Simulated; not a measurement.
# Pd2Fe4Cl4, a composed functional: a self-consistent calculation at fixed positions

Program: an electronic-structure code (development build), plane waves with its own PAW datasets. The cell is disordered. It was generated, and needn't be a real material.

## Input

Lengths are in Å, energies in eV and positions fractional. Keys for the starting density, mixing and convergence are left out.

```yaml
crystal:
  lattice:
    - [6.374115, 2.065331, 0.083041]
    - [0.105417, 6.231893, -0.329139]
    - [-0.530485, 1.14072, 6.798759]
  atoms:
    - { symbol: Pd, position: [0.125848, 0.059824, 0.2131] }
    - { symbol: Pd, position: [0.407872, 0.812578, 0.617549] }
    - { symbol: Fe, position: [0.80763, 0.664602, 0.928824] }
    - { symbol: Fe, position: [0.635528, 0.033279, 0.239692] }
    - { symbol: Fe, position: [0.778519, 0.487953, 0.375194] }
    - { symbol: Fe, position: [0.368971, 0.550327, 0.039419] }
    - { symbol: Cl, position: [0.540029, 0.156698, 0.814611] }
    - { symbol: Cl, position: [0.966953, 0.797065, 0.55016] }
    - { symbol: Cl, position: [0.368697, 0.394409, 0.460593] }
    - { symbol: Cl, position: [0.074991, 0.236107, 0.784029] }
kpoints:
  mp_grid: { grid: [3, 3, 3], shift: [0.0, 0.5, 0.0] }
magnetization:
  spin_polarized: false
scf:
  occupations: { method: fermi_dirac }
  lower_state_search: "off"
hamiltonian:
  pseudopotentials: { kind: paw }
  xc: { exchange: { slater: 0.74, pbe: 0.26 }, correlation: lda }
basis:
  ecutwfc: 420
```

## Result

- Free energy: -35766.9681 eV per cell, -3576.6968 eV per atom (its zero depends on the PAW datasets)
- Energy extrapolated to zero smearing: -35766.1820 eV per cell
- Valence electrons: 128
- k-points at the start of the run: 14
- Spin: not polarised

Electrons near each atom are the smooth valence density's integral over a sphere (radii in Å: Pd 1.40, Fe 1.40, Cl 1.28). The spheres may overlap, only waves up to 11 Å⁻¹ are summed, and the values aren't ionic charges.

| Atom | Electrons |
|---|---|
| Pd 1 | 16.80 |
| Pd 2 | 16.80 |
| Fe 3 | 14.73 |
| Fe 4 | 14.75 |
| Fe 5 | 14.73 |
| Fe 6 | 14.73 |
| Cl 7 | 6.01 |
| Cl 8 | 6.02 |
| Cl 9 | 6.01 |
| Cl 10 | 6.02 |

Long-wave Fourier components of the smooth valence density, as its integral over the cell times exp(-iG·r), in electrons:

| h k l | d, Å | Re | Im |
|---|---|---|---|
| 0 0 1 | 6.863 | 1.73 | -15.2 |
| 1 0 0 | 6.334 | -12.5 | 3.56 |
| 0 1 0 | 5.863 | 0.50 | 12.8 |
| 1 1 0 | 5.238 | -3.89 | -15.5 |
| 1 0 -1 | 4.772 | -4.59 | 3.95 |
| 0 1 1 | 4.752 | -20.7 | -9.29 |
| 1 0 1 | 4.545 | 8.88 | -5.08 |
| 1 1 1 | 4.307 | -1.17 | 4.83 |
| 0 1 -1 | 4.213 | 9.24 | 7.73 |
| 1 1 -1 | 4.034 | -3.69 | 20.4 |
| 1 -1 0 | 3.737 | 6.81 | -3.16 |
| 1 -1 -1 | 3.439 | 21.1 | 12.5 |
| 0 0 2 | 3.431 | -3.81 | 0.01 |
| 2 1 0 | 3.268 | -11.2 | -45.4 |

This state isn't known to be the ground state.
